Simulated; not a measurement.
# Sc4Cd4As6, r2SCAN: a self-consistent calculation at fixed positions

Program: an electronic-structure code (development build), plane waves with its own PAW datasets. The cell is disordered. It was generated, and needn't be a real material.

## Input

Lengths are in Å, energies in eV and positions fractional. Keys for the starting density, mixing and convergence are left out.

```yaml
crystal:
  lattice:
    - [8.237505, -1.061982, -0.34711]
    - [0.978984, 6.762817, 1.664903]
    - [-0.426488, -0.654546, 5.468562]
  atoms:
    - { symbol: Sc, position: [0.033049, 0.782606, 0.17187] }
    - { symbol: Sc, position: [0.135809, 0.451657, 0.581425] }
    - { symbol: Sc, position: [0.122566, 0.219682, 0.127252] }
    - { symbol: Sc, position: [0.732111, 0.911131, 0.475873] }
    - { symbol: Cd, position: [0.498574, 0.466117, 0.532841] }
    - { symbol: Cd, position: [0.349022, 0.143348, 0.762964] }
    - { symbol: Cd, position: [0.642909, 0.999635, 0.962791] }
    - { symbol: Cd, position: [0.811557, 0.27567, 0.688333] }
    - { symbol: As, position: [0.422164, 0.812018, 0.636272] }
    - { symbol: As, position: [0.36307, 0.518937, 0.059732] }
    - { symbol: As, position: [0.071124, 0.988555, 0.588045] }
    - { symbol: As, position: [0.89711, 0.622488, 0.772379] }
    - { symbol: As, position: [0.365709, 0.895252, 0.17394] }
    - { symbol: As, position: [0.634473, 0.621339, 0.938317] }
kpoints:
  mp_grid: { grid: [2, 3, 4], shift: [0.5, 0.5, 0.0] }
magnetization:
  spin_polarized: false
scf:
  occupations: { method: fermi_dirac }
  lower_state_search: "off"
hamiltonian:
  pseudopotentials: { kind: paw }
  xc: r2scan
basis:
  ecutwfc: 500
```

## Result

- Free energy: -70822.1699 eV per cell, -5058.7264 eV per atom (its zero depends on the PAW datasets)
- Energy extrapolated to zero smearing: -70822.0184 eV per cell
- Valence electrons: 214
- k-points at the start of the run: 12
- Spin: not polarised

Electrons near each atom are the smooth valence density's integral over a sphere (radii in Å: Sc 1.40, Cd 1.40, As 1.40). The spheres may overlap, only waves up to 11 Å⁻¹ are summed, and the values aren't ionic charges.

| Atom | Electrons |
|---|---|
| Sc 1 | 9.40 |
| Sc 2 | 9.48 |
| Sc 3 | 9.36 |
| Sc 4 | 9.44 |
| Cd 5 | 18.83 |
| Cd 6 | 18.98 |
| Cd 7 | 18.93 |
| Cd 8 | 18.83 |
| As 9 | 14.21 |
| As 10 | 14.00 |
| As 11 | 14.03 |
| As 12 | 14.27 |
| As 13 | 14.11 |
| As 14 | 14.17 |

Long-wave Fourier components of the smooth valence density, as its integral over the cell times exp(-iG·r), in electrons:

| h k l | d, Å | Re | Im |
|---|---|---|---|
| 1 0 0 | 8.268 | -28.3 | -4.84 |
| 0 1 0 | 6.990 | 7.98 | 8.61 |
| 0 0 1 | 5.461 | 0.88 | 48.2 |
| 1 1 0 | 5.382 | -2.09 | -13.4 |
| 1 -1 0 | 5.295 | 8.21 | 5.79 |
| 1 0 -1 | 4.792 | 7.81 | 7.05 |
| 0 1 1 | 4.555 | 23.9 | 4.85 |
| 1 0 1 | 4.354 | -32.7 | -0.11 |
| 2 0 0 | 4.134 | 7.28 | 14.3 |
| 1 -1 -1 | 4.124 | -20.8 | 11.1 |
| 0 1 -1 | 4.089 | -12.3 | 15.2 |
| 1 1 1 | 3.868 | -14.4 | -8.21 |
| 1 1 -1 | 3.800 | -37.5 | 15.6 |
| 2 1 0 | 3.584 | -14.0 | 9.27 |

This state isn't known to be the ground state.
